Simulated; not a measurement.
# Cr2F2S4O2Al4Au4, PBE: a self-consistent calculation at fixed positions

Program: an electronic-structure code (development build), plane waves with its own PAW datasets. The cell is a stack of two films. It was generated, and needn't be a real material.

## Input

Lengths are in Å, energies in eV and positions fractional. Keys for the starting density, mixing and convergence are left out.

```yaml
crystal:
  lattice:
    - [3.431137, -0.015415, -0.000992]
    - [-0.031217, 6.908774, -0.064823]
    - [-0.00359, -0.115895, 12.267033]
  atoms:
    - { symbol: Cr, position: [0.767737, 0.534494, 0.391673] }
    - { symbol: Cr, position: [0.305735, 0.013983, 0.388533] }
    - { symbol: F, position: [0.289857, 0.818263, 0.133721] }
    - { symbol: F, position: [0.762667, 0.235683, 0.169819] }
    - { symbol: S, position: [0.767662, 0.8318, 0.347463] }
    - { symbol: S, position: [0.798127, 0.227346, 0.421681] }
    - { symbol: O, position: [0.759698, 0.959657, 0.068628] }
    - { symbol: O, position: [0.261562, 0.092893, 0.229405] }
    - { symbol: S, position: [0.793216, 0.557422, 0.044064] }
    - { symbol: S, position: [0.267854, 0.487176, 0.26001] }
    - { symbol: Al, position: [0.914149, 0.039883, 0.620279] }
    - { symbol: Al, position: [0.432991, 0.168777, 0.80218] }
    - { symbol: Au, position: [0.883618, 0.417127, 0.700277] }
    - { symbol: Au, position: [0.400023, 0.809793, 0.720766] }
    - { symbol: Au, position: [0.93297, 0.262298, 0.954065] }
    - { symbol: Au, position: [0.404147, 0.891907, 0.944228] }
    - { symbol: Al, position: [0.923851, 0.644561, 0.867894] }
    - { symbol: Al, position: [0.397722, 0.579544, 0.545396] }
kpoints:
  mp_grid: { grid: [5, 3, 2], shift: [0.5, 0.0, 0.5] }
magnetization:
  spin_polarized: false
scf:
  occupations: { method: fermi_dirac }
  lower_state_search: "off"
hamiltonian:
  pseudopotentials: { kind: paw }
  xc: pbe
basis:
  ecutwfc: 420
```

## Result

- Free energy: -67850.6790 eV per cell, -3769.4822 eV per atom (its zero depends on the PAW datasets)
- Energy extrapolated to zero smearing: -67850.4418 eV per cell
- Valence electrons: 166
- k-points at the start of the run: 15
- Spin: not polarised

Electrons near each atom are the smooth valence density's integral over a sphere (radii in Å: Cr 1.40, F 0.96, S 1.32, O 0.95, Al 1.40, Au 1.40). The spheres may overlap, only waves up to 11 Å⁻¹ are summed, and the values aren't ionic charges.

| Atom | Electrons |
|---|---|
| Cr 1 | 13.97 |
| Cr 2 | 13.94 |
| F 3 | 6.53 |
| F 4 | 6.50 |
| S 5 | 5.64 |
| S 6 | 5.53 |
| O 7 | 5.36 |
| O 8 | 5.23 |
| S 9 | 5.20 |
| S 10 | 5.04 |
| Al 11 | 1.90 |
| Al 12 | 2.17 |
| Au 13 | 17.88 |
| Au 14 | 17.96 |
| Au 15 | 17.84 |
| Au 16 | 18.01 |
| Al 17 | 2.31 |
| Al 18 | 2.06 |

Long-wave Fourier components of the smooth valence density, as its integral over the cell times exp(-iG·r), in electrons:

| h k l | d, Å | Re | Im |
|---|---|---|---|
| 0 0 1 | 12.265 | 14.0 | 2.78 |
| 0 1 0 | 6.908 | 10.5 | 1.55 |
| 0 0 2 | 6.133 | -3.40 | 17.6 |
| 0 1 -1 | 6.068 | 22.8 | 6.31 |
| 0 1 1 | 5.971 | 8.46 | -11.3 |
| 0 1 -2 | 4.630 | 7.93 | -14.0 |
| 0 1 2 | 4.544 | 12.9 | 1.45 |
| 0 0 3 | 4.088 | 39.1 | -22.2 |
| 0 1 -3 | 3.548 | -19.9 | -2.96 |
| 0 1 3 | 3.490 | 10.6 | 10.0 |
| 0 2 0 | 3.454 | 3.87 | 27.9 |
| 1 0 0 | 3.431 | -1.27 | 5.93 |
| 0 2 -1 | 3.341 | 4.30 | 28.9 |
| 0 2 1 | 3.308 | -46.5 | 0.15 |

This state isn't known to be the ground state.
